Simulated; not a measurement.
# Sn4Rh8, PBE with spin-orbit coupling: a self-consistent calculation at fixed positions

Program: an electronic-structure code (development build), plane waves with its own PAW datasets. The cell is a known structure type with other elements put in, at an estimated volume. It was generated, and needn't be a real material.

## Input

Lengths are in Å, energies in eV and positions fractional. Keys for the starting density, mixing and convergence are left out.

```yaml
crystal:
  lattice:
    - [5.727168, 0.0, 0.0]
    - [0.0, 4.174562, 0.0]
    - [0.0, 0.0, 7.93676]
  atoms:
    - { symbol: Sn, position: [0.2861, 0.25, 0.1079] }
    - { symbol: Sn, position: [0.2139, 0.75, 0.6079] }
    - { symbol: Sn, position: [0.7861, 0.25, 0.3921] }
    - { symbol: Sn, position: [0.7139, 0.75, 0.8921] }
    - { symbol: Rh, position: [0.9591, 0.25, 0.7032] }
    - { symbol: Rh, position: [0.5409, 0.75, 0.2032] }
    - { symbol: Rh, position: [0.4591, 0.25, 0.7968] }
    - { symbol: Rh, position: [0.0409, 0.75, 0.2968] }
    - { symbol: Rh, position: [0.8384, 0.25, 0.0677] }
    - { symbol: Rh, position: [0.6616, 0.75, 0.5677] }
    - { symbol: Rh, position: [0.3384, 0.25, 0.4323] }
    - { symbol: Rh, position: [0.1616, 0.75, 0.9323] }
kpoints:
  mp_grid: { grid: [3, 4, 3], shift: [0.0, 0.0, 0.5] }
magnetization:
  noncollinear: true
  spin_orbit: true
scf:
  occupations: { method: methfessel_paxton, width: 0.1484 }
hamiltonian:
  pseudopotentials: { kind: paw_fr }
  xc: pbe
basis:
  ecutwfc: 420
```

## Result

- Free energy: -75346.4824 eV per cell, -6278.8735 eV per atom (its zero depends on the PAW datasets)
- Energy extrapolated to zero smearing: -75346.4824 eV per cell
- Valence electrons: 192
- k-points at the start of the run: 12
- Spin: spinor wavefunctions, with every site's spin moment under 0.01 μB

Electrons near each atom are the smooth valence density's integral over a sphere (radii in Å: Sn 1.40, Rh 1.40). The spheres may overlap, only waves up to 11 Å⁻¹ are summed, and the values aren't ionic charges.

| Atom | Electrons |
|---|---|
| Sn 1 | 12.65 |
| Sn 2 | 12.65 |
| Sn 3 | 12.65 |
| Sn 4 | 12.65 |
| Rh 5 | 16.29 |
| Rh 6 | 16.29 |
| Rh 7 | 16.29 |
| Rh 8 | 16.29 |
| Rh 9 | 16.41 |
| Rh 10 | 16.41 |
| Rh 11 | 16.41 |
| Rh 12 | 16.41 |

Long-wave Fourier components of the smooth valence density, as its integral over the cell times exp(-iG·r), in electrons:

| h k l | d, Å | Re | Im |
|---|---|---|---|
| 1 0 1 | 4.644 | 3.54 | 0.00 |
| 1 0 -1 | 4.644 | 3.54 | 0.00 |
| 0 0 2 | 3.968 | -0.35 | 0.00 |
| 0 1 1 | 3.695 | 3.14 | 0.00 |
| 0 1 -1 | 3.695 | -3.14 | 0.00 |
| 1 0 2 | 3.262 | 2.59 | 0.00 |
| 1 0 -2 | 3.262 | -2.59 | 0.00 |
| 1 1 1 | 3.105 | 5.41 | 0.00 |
| 1 1 -1 | 3.105 | 5.41 | 0.00 |
| 1 -1 1 | 3.105 | -5.41 | 0.00 |
| 1 -1 -1 | 3.105 | -5.41 | 0.00 |
| 2 0 0 | 2.864 | -10.5 | 0.00 |
| 2 0 1 | 2.694 | 4.27 | 0.00 |
| 2 0 -1 | 2.694 | -4.27 | 0.00 |

This state isn't known to be the ground state.
